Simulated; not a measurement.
# Ba2BiLaC6H, r2SCAN: a self-consistent calculation at fixed positions

Program: an electronic-structure code (development build), plane waves with its own PAW datasets. The cell is a crystal's, with a point defect. It was generated, and needn't be a real material.

## Input

Lengths are in Å, energies in eV and positions fractional. Keys for the starting density, mixing and convergence are left out.

```yaml
crystal:
  lattice:
    - [0.053151, 4.367324, 4.362083]
    - [4.392897, 0.018603, 4.396631]
    - [4.420706, 4.42968, -0.009206]
  atoms:
    - { symbol: Ba, position: [0.261847, 0.249232, 0.247155] }
    - { symbol: Ba, position: [0.741619, 0.757781, 0.748462] }
    - { symbol: Bi, position: [0.995012, 0.000911, 0.003012] }
    - { symbol: La, position: [0.509446, 0.501674, 0.502405] }
    - { symbol: C, position: [0.763197, 0.236723, 0.241302] }
    - { symbol: C, position: [0.234444, 0.763089, 0.244282] }
    - { symbol: C, position: [0.233487, 0.75183, 0.77149] }
    - { symbol: C, position: [0.759066, 0.229716, 0.759443] }
    - { symbol: C, position: [0.249341, 0.240613, 0.757293] }
    - { symbol: C, position: [0.763584, 0.750169, 0.245308] }
    - { symbol: H, position: [0.713299, 0.954039, 0.022195] }
kpoints:
  mp_grid: { grid: [4, 4, 4], shift: [0.5, 0.0, 0.5] }
magnetization:
  spin_polarized: false
scf:
  occupations: { method: methfessel_paxton, width: 0.1307 }
  lower_state_search: "off"
hamiltonian:
  pseudopotentials: { kind: paw }
  xc: r2scan
total_charge: -2
basis:
  ecutwfc: 500
```

## Result

- Free energy: -32086.9377 eV per cell, -2916.9943 eV per atom (its zero depends on the PAW datasets)
- Energy extrapolated to zero smearing: -32086.9390 eV per cell
- Valence electrons: 73
- k-points at the start of the run: 32
- Spin: not polarised

Electrons near each atom are the smooth valence density's integral over a sphere (radii in Å: Ba 1.40, Bi 1.40, La 1.40, C 1.06, H 0.66). The spheres may overlap, only waves up to 11 Å⁻¹ are summed, and the values aren't ionic charges.

| Atom | Electrons |
|---|---|
| Ba 1 | 7.50 |
| Ba 2 | 7.51 |
| Bi 3 | 13.82 |
| La 4 | 9.01 |
| C 5 | 3.69 |
| C 6 | 3.64 |
| C 7 | 3.68 |
| C 8 | 3.77 |
| C 9 | 3.63 |
| C 10 | 3.87 |
| H 11 | 0.75 |

Long-wave Fourier components of the smooth valence density, as its integral over the cell times exp(-iG·r), in electrons:

| h k l | d, Å | Re | Im |
|---|---|---|---|
| 0 0 1 | 5.101 | 6.03 | -0.25 |
| 1 1 1 | 5.087 | 4.80 | 1.50 |
| 0 1 0 | 5.058 | 6.32 | 0.26 |
| 1 0 0 | 5.005 | 4.42 | 1.64 |
| 1 0 1 | 4.388 | 12.2 | -0.21 |
| 1 1 0 | 4.384 | 11.8 | 1.52 |
| 0 1 1 | 4.380 | 12.9 | 0.01 |
| 1 1 2 | 3.129 | 14.7 | -0.04 |
| 0 1 -1 | 3.117 | 15.2 | 0.13 |
| 1 2 1 | 3.107 | 14.2 | -0.19 |
| 1 0 -1 | 3.089 | 14.3 | 0.71 |
| 2 1 1 | 3.086 | 13.8 | -0.75 |
| 1 -1 0 | 3.072 | 14.4 | 0.59 |
| 1 0 2 | 2.665 | 3.73 | 0.66 |

This state isn't known to be the ground state.
